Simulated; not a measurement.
# Tl2Se4Cl2, PBE: a self-consistent calculation at fixed positions

Program: an electronic-structure code (development build), plane waves with its own PAW datasets. The cell is a known structure type with other elements put in, at an estimated volume. It was generated, and needn't be a real material.

## Input

Lengths are in Å, energies in eV and positions fractional. Keys for the starting density, mixing and convergence are left out.

```yaml
crystal:
  lattice:
    - [0.0, 0.0, 6.55918]
    - [4.216023, -4.216023, 3.27959]
    - [4.216023, 4.216023, -3.27959]
  atoms:
    - { symbol: Tl, position: [0.25, 0.0, 0.0] }
    - { symbol: Tl, position: [0.75, 0.0, 0.0] }
    - { symbol: Se, position: [0.6667, 0.5, 0.8334] }
    - { symbol: Se, position: [0.1667, 0.1666, 0.5] }
    - { symbol: Se, position: [0.3333, 0.5, 0.1666] }
    - { symbol: Se, position: [0.8333, 0.8334, 0.5] }
    - { symbol: Cl, position: [0.75, 0.5, 0.5] }
    - { symbol: Cl, position: [0.25, 0.5, 0.5] }
kpoints:
  mp_grid: { grid: [4, 3, 3], shift: [0.0, 0.0, 0.0] }
magnetization:
  spin_polarized: false
scf:
  occupations: { method: fermi_dirac }
  lower_state_search: "off"
hamiltonian:
  pseudopotentials: { kind: paw }
  xc: pbe
basis:
  ecutwfc: 420
```

## Result

- Free energy: -46919.9123 eV per cell, -5864.9890 eV per atom (its zero depends on the PAW datasets)
- Energy extrapolated to zero smearing: -46919.7870 eV per cell
- Valence electrons: 104
- k-points at the start of the run: 14
- Spin: not polarised

Electrons near each atom are the smooth valence density's integral over a sphere (radii in Å: Tl 1.40, Se 1.40, Cl 1.28). The spheres may overlap, only waves up to 11 Å⁻¹ are summed, and the values aren't ionic charges.

| Atom | Electrons |
|---|---|
| Tl 1 | 11.14 |
| Tl 2 | 11.14 |
| Se 3 | 14.68 |
| Se 4 | 14.68 |
| Se 5 | 14.68 |
| Se 6 | 14.68 |
| Cl 7 | 6.11 |
| Cl 8 | 6.11 |

Long-wave Fourier components of the smooth valence density, as its integral over the cell times exp(-iG·r), in electrons:

| h k l | d, Å | Re | Im |
|---|---|---|---|
| 0 0 1 | 5.962 | -4.30 | 0.00 |
| 0 1 0 | 5.962 | -4.30 | 0.00 |
| 0 1 1 | 4.216 | 2.02 | 0.00 |
| 0 1 -1 | 4.216 | 2.02 | 0.00 |
| 2 1 -1 | 3.280 | 23.0 | 0.00 |
| 1 0 1 | 3.269 | -34.2 | 0.00 |
| 1 0 -2 | 3.269 | 34.2 | 0.00 |
| 1 1 1 | 3.269 | 34.2 | 0.00 |
| 1 1 -2 | 3.269 | -34.2 | 0.00 |
| 1 2 0 | 3.269 | -34.2 | 0.00 |
| 1 2 -1 | 3.269 | 34.2 | 0.00 |
| 1 -1 0 | 3.269 | 34.2 | 0.00 |
| 1 -1 -1 | 3.269 | -34.2 | 0.00 |
| 0 0 2 | 2.981 | 30.9 | 0.00 |

This state isn't known to be the ground state.
